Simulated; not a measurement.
# ScRu, a composed functional: a self-consistent calculation at fixed positions

Program: an electronic-structure code (development build), plane waves with its own PAW datasets. The cell matches entry 1523180 of the Crystallography Open Database, at 1.022 times its volume per atom.

## Input

Lengths are in Å, energies in eV and positions fractional. Keys for the starting density, mixing and convergence are left out.

```yaml
crystal:
  lattice:
    - [3.226171, 0.0, 0.0]
    - [0.0, 3.226171, 0.0]
    - [0.0, 0.0, 3.226171]
  atoms:
    - { symbol: Sc, position: [0.5, 0.5, 0.5] }
    - { symbol: Ru, position: [0.0, 0.0, 0.0] }
kpoints:
  mp_grid: { grid: [4, 4, 4], shift: [0, 0, 0] }
magnetization:
  spin_polarized: false
scf:
  occupations: { method: fermi_dirac }
hamiltonian:
  pseudopotentials: { kind: paw }
  xc:
    exchange: pbe
    correlation: pbe
    exx: { coeff: 0.21, omega: 0.267 }
basis:
  ecutwfc: 420
```

## Result

The hybrid ran on the mesh above. Its free energy and density were then corrected to a 6×6×6 mesh, by adding the change that a PBE run showed between the two meshes.

- Free energy: -8017.2481 eV per cell, -4008.6240 eV per atom (its zero depends on the PAW datasets)
- Valence electrons: 27
- k-points at the start of the run: 10
- Spin: not polarised

Electrons near each atom are the smooth valence density's integral over a sphere (radii in Å: Sc 1.40, Ru 1.40). The spheres may overlap, only waves up to 11 Å⁻¹ are summed, and the values aren't ionic charges.

| Atom | Electrons |
|---|---|
| Sc 1 | 9.75 |
| Ru 2 | 15.19 |

Long-wave Fourier components of the smooth valence density, as its integral over the cell times exp(-iG·r), in electrons:

| h k l | d, Å | Re | Im |
|---|---|---|---|
| 0 0 1 | 3.226 | 3.64 | 0.00 |
| 0 1 0 | 3.226 | 3.64 | 0.00 |
| 1 0 0 | 3.226 | 3.64 | 0.00 |
| 0 1 1 | 2.281 | 11.8 | 0.00 |
| 0 1 -1 | 2.281 | 11.8 | 0.00 |
| 1 0 1 | 2.281 | 11.8 | 0.00 |
| 1 0 -1 | 2.281 | 11.8 | 0.00 |
| 1 1 0 | 2.281 | 11.8 | 0.00 |
| 1 -1 0 | 2.281 | 11.8 | 0.00 |
| 1 1 1 | 1.863 | 1.41 | 0.00 |
| 1 1 -1 | 1.863 | 1.41 | 0.00 |
| 1 -1 1 | 1.863 | 1.41 | 0.00 |
| 1 -1 -1 | 1.863 | 1.41 | 0.00 |
| 0 0 2 | 1.613 | 6.46 | 0.00 |

This state isn't known to be the ground state.
